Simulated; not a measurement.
# Rh2O4, PBE +U with spin-orbit coupling: a self-consistent calculation at fixed positions

Program: an electronic-structure code (development build), plane waves with its own PAW datasets. The cell is a known structure type with other elements put in, at an estimated volume. It was generated, and needn't be a real material.

## Input

Lengths are in Å, energies in eV and positions fractional. Keys for the starting density, mixing and convergence are left out.

```yaml
crystal:
  lattice:
    - [4.61014665, 0.0, 0.0]
    - [0.0, 4.61014665, 0.0]
    - [0.0, 0.0, 3.03048763]
  atoms:
    - { symbol: Rh, position: [0.0, 0.0, 0.0] }
    - { symbol: Rh, position: [0.5, 0.5, 0.5] }
    - { symbol: O, position: [0.304, 0.304, 0.0] }
    - { symbol: O, position: [0.696, 0.696, 0.0] }
    - { symbol: O, position: [0.804, 0.196, 0.5] }
    - { symbol: O, position: [0.196, 0.804, 0.5] }
kpoints:
  mp_grid: { grid: [4, 4, 6], shift: [0.0, 0.0, 0.5] }
magnetization:
  noncollinear: true
  spin_orbit: true
scf:
  occupations: { method: gaussian, width: 0.0129 }
hamiltonian:
  pseudopotentials: { kind: paw_fr }
  xc: pbe
  hubbard:
    projectors: all-electron-ortho-atomic
    sites: [{ species: Rh, l: d, u_eff: 1.42 }]
basis:
  ecutwfc: 420
```

## Result

- Free energy: -15071.8932 eV per cell, -2511.9822 eV per atom (its zero depends on the PAW datasets)
- Energy extrapolated to zero smearing: -15071.8928 eV per cell
- Valence electrons: 58
- k-points at the start of the run: 18
- Spin: spinor wavefunctions, with every site's spin moment under 0.01 μB

Electrons near each atom are the smooth valence density's integral over a sphere (radii in Å: Rh 1.40, O 0.95). The spheres may overlap, only waves up to 11 Å⁻¹ are summed, and the values aren't ionic charges.

| Atom | Electrons |
|---|---|
| Rh 1 | 16.87 |
| Rh 2 | 16.87 |
| O 3 | 5.68 |
| O 4 | 5.68 |
| O 5 | 5.68 |
| O 6 | 5.68 |

Eigenvalues of the Hubbard occupation matrices (spin and orbital together):

- Rh 1 4d: 0.46 0.46 0.48 0.48 0.84 0.84 0.91 0.91 0.97 0.97
- Rh 2 4d: 0.46 0.46 0.48 0.48 0.84 0.84 0.91 0.91 0.97 0.97

Long-wave Fourier components of the smooth valence density, as its integral over the cell times exp(-iG·r), in electrons:

| h k l | d, Å | Re | Im |
|---|---|---|---|
| 1 1 0 | 3.260 | 24.3 | 0.00 |
| 1 -1 0 | 3.260 | 24.3 | 0.00 |
| 0 1 1 | 2.532 | 12.8 | 0.00 |
| 0 1 -1 | 2.532 | 12.8 | 0.00 |
| 1 0 1 | 2.532 | 12.8 | 0.00 |
| 1 0 -1 | 2.532 | 12.8 | 0.00 |
| 0 2 0 | 2.305 | 5.26 | 0.00 |
| 2 0 0 | 2.305 | 5.26 | 0.00 |
| 1 1 1 | 2.220 | -12.0 | 0.00 |
| 1 1 -1 | 2.220 | -12.0 | 0.00 |
| 1 -1 1 | 2.220 | 12.0 | 0.00 |
| 1 -1 -1 | 2.220 | 12.0 | 0.00 |
| 1 2 0 | 2.062 | 7.39 | 0.00 |
| 1 -2 0 | 2.062 | -7.39 | 0.00 |

This state isn't known to be the ground state.
